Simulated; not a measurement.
# Y3Si6Rh6, r2SCAN: a self-consistent calculation at fixed positions

Program: an electronic-structure code (development build), plane waves with its own PAW datasets. The cell is a slab in vacuum. It was generated, and needn't be a real material.

## Input

Lengths are in Å, energies in eV and positions fractional. Keys for the starting density, mixing and convergence are left out.

```yaml
crystal:
  lattice:
    - [4.008172, 0.0, 0.0]
    - [1.897829, 5.339974, 0.0]
    - [0.0, 0.0, 21.278644]
  atoms:
    - { symbol: "Y", position: [0.938427, 0.042279, 0.01888] }
    - { symbol: "Y", position: [0.775074, 0.354936, 0.18999] }
    - { symbol: "Y", position: [0.596304, 0.654685, 0.363686] }
    - { symbol: Si, position: [0.271667, 0.417157, 0.086825] }
    - { symbol: Si, position: [0.109631, 0.712779, 0.252873] }
    - { symbol: Si, position: [0.915445, 0.009087, 0.429325] }
    - { symbol: Si, position: [0.483098, 0.988064, 0.126019] }
    - { symbol: Si, position: [0.282975, 0.319323, 0.299649] }
    - { symbol: Si, position: [0.096101, 0.625106, 0.464716] }
    - { symbol: Rh, position: [0.086709, 0.785282, 0.146468] }
    - { symbol: Rh, position: [0.896323, 0.081572, 0.326901] }
    - { symbol: Rh, position: [0.701379, 0.384981, 0.488451] }
    - { symbol: Rh, position: [0.696154, 0.615854, 0.068063] }
    - { symbol: Rh, position: [0.481017, 0.947718, 0.234627] }
    - { symbol: Rh, position: [0.328984, 0.21717, 0.403956] }
kpoints:
  mp_grid: { grid: [5, 4, 1], shift: [0.5, 0.5, 0.0] }
magnetization:
  spin_polarized: false
scf:
  occupations: { method: fermi_dirac }
  lower_state_search: "off"
hamiltonian:
  pseudopotentials: { kind: paw }
  xc: r2scan
basis:
  ecutwfc: 500
```

## Result

- Free energy: -53915.7981 eV per cell, -3594.3865 eV per atom (its zero depends on the PAW datasets)
- Energy extrapolated to zero smearing: -53915.6569 eV per cell
- Valence electrons: 159
- k-points at the start of the run: 10
- Spin: not polarised

Electrons near each atom are the smooth valence density's integral over a sphere (radii in Å: Y 1.40, Si 1.40, Rh 1.40). The spheres may overlap, only waves up to 11 Å⁻¹ are summed, and the values aren't ionic charges.

| Atom | Electrons |
|---|---|
| Y 1 | 8.74 |
| Y 2 | 8.90 |
| Y 3 | 8.92 |
| Si 4 | 3.94 |
| Si 5 | 3.99 |
| Si 6 | 4.24 |
| Si 7 | 4.15 |
| Si 8 | 4.02 |
| Si 9 | 3.65 |
| Rh 10 | 16.83 |
| Rh 11 | 16.70 |
| Rh 12 | 16.30 |
| Rh 13 | 16.63 |
| Rh 14 | 16.66 |
| Rh 15 | 16.70 |

Long-wave Fourier components of the smooth valence density, as its integral over the cell times exp(-iG·r), in electrons:

| h k l | d, Å | Re | Im |
|---|---|---|---|
| 0 0 1 | 21.279 | -6.30 | -97.3 |
| 0 0 2 | 10.639 | 4.68 | 0.18 |
| 0 0 3 | 7.093 | -5.44 | -32.3 |
| 0 1 0 | 5.340 | 8.18 | -3.37 |
| 0 0 4 | 5.320 | -2.79 | 0.55 |
| 0 1 1 | 5.179 | 8.02 | 15.0 |
| 0 1 -1 | 5.179 | 0.60 | 47.5 |
| 0 1 2 | 4.773 | 4.02 | 0.51 |
| 0 1 -2 | 4.773 | -55.0 | -20.6 |
| 0 1 3 | 4.266 | 17.5 | 11.5 |
| 0 1 -3 | 4.266 | 19.1 | -23.5 |
| 0 0 5 | 4.256 | -0.07 | -6.83 |
| 1 0 0 | 3.777 | -2.24 | 20.1 |
| 0 1 4 | 3.769 | 9.35 | -8.46 |

This state isn't known to be the ground state.
